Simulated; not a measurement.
# Y2, PBE: a self-consistent calculation at fixed positions

Program: an electronic-structure code (development build), plane waves with its own PAW datasets. The cell is a known structure type with other elements put in, at an estimated volume. It was generated, and needn't be a real material.

## Input

Lengths are in Å, energies in eV and positions fractional. Keys for the starting density, mixing and convergence are left out.

```yaml
crystal:
  lattice:
    - [1.857405, 3.217119, 0.0]
    - [-1.857405, 3.217119, 0.0]
    - [0.0, 0.0, 5.841604]
  atoms:
    - { symbol: "Y", position: [0.3333, 0.3334, 0.25] }
    - { symbol: "Y", position: [0.6666, 0.6667, 0.75] }
kpoints:
  mp_grid: { grid: [6, 6, 3], shift: [0.0, 0.0, 0.0] }
magnetization:
  spin_polarized: false
scf:
  occupations: { method: fermi_dirac, width: 0.0784 }
  lower_state_search: "off"
hamiltonian:
  pseudopotentials: { kind: paw }
  xc: pbe
basis:
  ecutwfc: 420
```

## Result

- Free energy: -7697.3489 eV per cell, -3848.6744 eV per atom (its zero depends on the PAW datasets)
- Energy extrapolated to zero smearing: -7697.3102 eV per cell
- Valence electrons: 22
- k-points at the start of the run: 26
- Spin: not polarised

Electrons near each atom are the smooth valence density's integral over a sphere (radii in Å: Y 1.40). The spheres may overlap, only waves up to 11 Å⁻¹ are summed, and the values aren't ionic charges.

| Atom | Electrons |
|---|---|
| Y 1 | 8.80 |
| Y 2 | 8.80 |

Long-wave Fourier components of the smooth valence density, as its integral over the cell times exp(-iG·r), in electrons:

| h k l | d, Å | Re | Im |
|---|---|---|---|
| 0 1 0 | 3.217 | -5.59 | 0.00 |
| 1 0 0 | 3.217 | -5.59 | 0.00 |
| 1 1 0 | 3.217 | -5.58 | 0.00 |
| 0 0 2 | 2.921 | -10.0 | 0.00 |
| 0 1 1 | 2.818 | -8.32 | 0.00 |
| 0 1 -1 | 2.818 | 8.32 | 0.00 |
| 1 0 1 | 2.818 | -8.32 | 0.00 |
| 1 0 -1 | 2.818 | 8.32 | 0.00 |
| 1 1 1 | 2.818 | 8.32 | 0.00 |
| 1 1 -1 | 2.818 | -8.32 | 0.00 |
| 0 1 2 | 2.163 | 3.41 | 0.00 |
| 0 1 -2 | 2.163 | 3.41 | 0.00 |
| 1 0 2 | 2.163 | 3.41 | 0.00 |
| 1 0 -2 | 2.163 | 3.41 | 0.00 |

This state isn't known to be the ground state.
